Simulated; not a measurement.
# Lu3Li3Re3, PBEsol: a self-consistent calculation at fixed positions

Program: an electronic-structure code (development build), plane waves with its own PAW datasets. The cell is a known structure type with other elements put in, then strained and with its atoms displaced. It was generated, and needn't be a real material.

## Input

Lengths are in Å, energies in eV and positions fractional. Keys for the starting density, mixing and convergence are left out.

```yaml
crystal:
  lattice:
    - [2.13467, 3.733121, 0.059101]
    - [-2.341606, 3.852595, 0.081884]
    - [-0.050592, 0.180754, 9.990808]
  atoms:
    - { symbol: Lu, position: [0.995465, 0.028856, 0.325206] }
    - { symbol: Lu, position: [0.997762, 0.987499, 0.66358] }
    - { symbol: Lu, position: [0.99904, 0.990387, 0.00488] }
    - { symbol: Li, position: [0.221469, 0.361954, 0.209261] }
    - { symbol: Li, position: [0.365535, 0.332998, 0.791327] }
    - { symbol: Li, position: [0.668113, 0.667581, 0.507387] }
    - { symbol: Re, position: [0.66686, 0.661553, 0.137965] }
    - { symbol: Re, position: [0.629201, 0.688386, 0.850995] }
    - { symbol: Re, position: [0.317979, 0.384345, 0.49973] }
kpoints:
  mp_grid: { grid: [5, 5, 2], shift: [0.0, 0.5, 0.5] }
magnetization:
  spin_polarized: false
scf:
  occupations: { method: fermi_dirac }
  lower_state_search: "off"
hamiltonian:
  pseudopotentials: { kind: paw }
  xc: pbesol
basis:
  ecutwfc: 420
```

## Result

- Free energy: -76648.4261 eV per cell, -8516.4918 eV per atom (its zero depends on the PAW datasets)
- Energy extrapolated to zero smearing: -76648.2532 eV per cell
- Valence electrons: 129
- k-points at the start of the run: 25
- Spin: not polarised

Electrons near each atom are the smooth valence density's integral over a sphere (radii in Å: Lu 1.40, Li 1.40, Re 1.40). The spheres may overlap, only waves up to 11 Å⁻¹ are summed, and the values aren't ionic charges.

| Atom | Electrons |
|---|---|
| Lu 1 | 22.95 |
| Lu 2 | 22.97 |
| Lu 3 | 23.07 |
| Li 4 | 3.46 |
| Li 5 | 3.19 |
| Li 6 | 3.26 |
| Re 7 | 13.56 |
| Re 8 | 13.48 |
| Re 9 | 13.49 |

Long-wave Fourier components of the smooth valence density, as its integral over the cell times exp(-iG·r), in electrons:

| h k l | d, Å | Re | Im |
|---|---|---|---|
| 0 0 1 | 9.985 | 2.68 | -0.84 |
| 0 0 2 | 4.993 | 3.59 | -3.48 |
| 0 1 0 | 3.944 | 37.7 | 9.17 |
| 1 1 0 | 3.787 | 42.0 | -7.06 |
| 1 0 0 | 3.763 | 39.6 | 5.93 |
| 0 1 1 | 3.702 | -2.20 | 17.1 |
| 0 1 -1 | 3.635 | 8.09 | 16.3 |
| 1 1 1 | 3.584 | -5.66 | -15.6 |
| 1 0 1 | 3.534 | -1.30 | 10.6 |
| 1 0 -1 | 3.509 | -2.21 | 19.8 |
| 1 1 -1 | 3.499 | 2.80 | -15.8 |
| 0 0 3 | 3.329 | 23.8 | 0.68 |
| 0 1 2 | 3.136 | -0.80 | -3.44 |
| 1 1 2 | 3.071 | 2.42 | 8.13 |

This state isn't known to be the ground state.
